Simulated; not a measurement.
# Nb2P2S2, PBE with spin-orbit coupling: a self-consistent calculation at fixed positions

Program: an electronic-structure code (development build), plane waves with its own PAW datasets. The cell matches entry 4343765 of the Crystallography Open Database, at 1.028 times its volume per atom.

## Input

Lengths are in Å, energies in eV and positions fractional. Keys for the starting density, mixing and convergence are left out.

```yaml
crystal:
  lattice:
    - [0.0, 0.0, 4.769408]
    - [3.470312, 0.0, 0.0]
    - [1.735156, 5.995827, -2.384704]
  atoms:
    - { symbol: Nb, position: [0.6232, 0.8768, 0.2464], spin: 1, spin_axis: [0.25968, 0.89733, -0.35689] }
    - { symbol: Nb, position: [0.3768, 0.1232, 0.7536], spin: 1, spin_axis: [0.25968, 0.89733, -0.35689] }
    - { symbol: P, position: [0.235, 0.5, 0.0] }
    - { symbol: P, position: [0.765, 0.5, 0.0] }
    - { symbol: S, position: [0.212, 0.788, 0.424] }
    - { symbol: S, position: [0.788, 0.212, 0.576] }
kpoints:
  mp_grid: { grid: [4, 5, 3], shift: [0.0, 0.5, 0.0] }
magnetization:
  noncollinear: true
  spin_orbit: true
scf:
  occupations: { method: fermi_dirac }
hamiltonian:
  pseudopotentials: { kind: paw_fr }
  xc: pbe
basis:
  ecutwfc: 420
```

## Result

- Free energy: -12427.1981 eV per cell, -2071.1997 eV per atom (its zero depends on the PAW datasets)
- Energy extrapolated to zero smearing: -12427.1411 eV per cell
- Valence electrons: 48
- k-points at the start of the run: 31
- Spin: spinor wavefunctions, with every site's spin moment under 0.01 μB

Electrons near each atom are the smooth valence density's integral over a sphere (radii in Å: Nb 1.40, P 1.39, S 1.32). The spheres may overlap, only waves up to 11 Å⁻¹ are summed, and the values aren't ionic charges.

| Atom | Electrons |
|---|---|
| Nb 1 | 11.39 |
| Nb 2 | 11.39 |
| P 3 | 4.86 |
| P 4 | 4.86 |
| S 5 | 5.42 |
| S 6 | 5.42 |

Long-wave Fourier components of the smooth valence density, as its integral over the cell times exp(-iG·r), in electrons:

| h k l | d, Å | Re | Im |
|---|---|---|---|
| 0 0 1 | 5.996 | -0.44 | 0.00 |
| 1 0 0 | 4.432 | -10.9 | 0.00 |
| 1 0 -1 | 4.432 | -10.9 | 0.00 |
| 0 1 0 | 3.333 | 7.89 | 0.00 |
| 0 1 1 | 3.333 | 7.89 | 0.00 |
| 1 0 1 | 3.064 | 6.03 | 0.00 |
| 1 0 -2 | 3.064 | 6.03 | 0.00 |
| 0 0 2 | 2.998 | -6.83 | 0.00 |
| 1 1 0 | 2.806 | -8.13 | 0.00 |
| 1 -1 -1 | 2.806 | -8.13 | 0.00 |
| 0 1 2 | 2.620 | -12.7 | 0.00 |
| 0 1 -1 | 2.620 | -12.7 | 0.00 |
| 1 1 1 | 2.542 | -3.76 | 0.00 |
| 1 1 -1 | 2.542 | -3.76 | 0.00 |

This state isn't known to be the ground state.
